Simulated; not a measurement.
# Al2MnTe4, r2SCAN: a self-consistent calculation at fixed positions

Program: an electronic-structure code (development build), plane waves with its own PAW datasets. The cell is a known structure type with other elements put in, then strained and with its atoms displaced. It was generated, and needn't be a real material.

## Input

Lengths are in Å, energies in eV and positions fractional. Keys for the starting density, mixing and convergence are left out.

```yaml
crystal:
  lattice:
    - [-0.00826, 5.834677, -0.012266]
    - [5.858301, -0.00826, -0.002346]
    - [2.92741, 2.9257, -5.96063]
  atoms:
    - { symbol: Al, position: [0.556023, 0.514867, 0.025522] }
    - { symbol: Mn, position: [0.062442, 0.000305, 0.966981] }
    - { symbol: Al, position: [0.706236, 0.177701, 0.494206] }
    - { symbol: Te, position: [0.403765, 0.405567, 0.731574] }
    - { symbol: Te, position: [0.600876, 0.147106, 0.245892] }
    - { symbol: Te, position: [0.83316, 0.864342, 0.762667] }
    - { symbol: Te, position: [0.11515, 0.686324, 0.237371] }
kpoints:
  mp_grid: { grid: [4, 4, 3], shift: [0.5, 0.0, 0.0] }
magnetization:
  spin_polarized: false
scf:
  occupations: { method: fermi_dirac }
  lower_state_search: "off"
hamiltonian:
  pseudopotentials: { kind: paw }
  xc: r2scan
basis:
  ecutwfc: 500
```

## Result

- Free energy: -32959.8065 eV per cell, -4708.5438 eV per atom (its zero depends on the PAW datasets)
- Energy extrapolated to zero smearing: -32959.7160 eV per cell
- Valence electrons: 85
- k-points at the start of the run: 24
- Spin: not polarised

Electrons near each atom are the smooth valence density's integral over a sphere (radii in Å: Al 1.40, Mn 1.40, Te 1.40). The spheres may overlap, only waves up to 11 Å⁻¹ are summed, and the values aren't ionic charges.

| Atom | Electrons |
|---|---|
| Al 1 | 2.70 |
| Mn 2 | 14.59 |
| Al 3 | 2.40 |
| Te 4 | 14.18 |
| Te 5 | 14.55 |
| Te 6 | 14.49 |
| Te 7 | 14.29 |

Long-wave Fourier components of the smooth valence density, as the integral over the cell of the density times exp(-iG·r), in electrons:

| h k l | d, Å | Re | Im |
|---|---|---|---|
| 0 0 1 | 5.953 | 14.1 | 2.35 |
| 0 1 1 | 5.258 | 11.2 | 1.85 |
| 0 1 0 | 5.255 | 12.6 | 2.85 |
| 1 0 1 | 5.248 | 9.35 | -5.33 |
| 1 0 0 | 5.231 | 5.11 | 0.09 |
| 1 -1 0 | 4.140 | 12.6 | -10.9 |
| 1 1 1 | 4.128 | 12.4 | -6.09 |
| 1 -1 1 | 3.403 | 1.34 | 37.2 |
| 1 1 2 | 3.398 | 11.5 | -41.1 |
| 1 -1 -1 | 3.395 | 18.9 | -46.5 |
| 1 1 0 | 3.387 | 15.0 | 35.7 |
| 1 0 2 | 3.288 | 10.5 | 0.47 |
| 0 1 2 | 3.287 | 7.69 | 4.38 |
| 0 1 -1 | 3.285 | 12.0 | 4.00 |

This state isn't known to be the ground state. Spin polarisation was switched off, and a magnetic state may lie much lower.
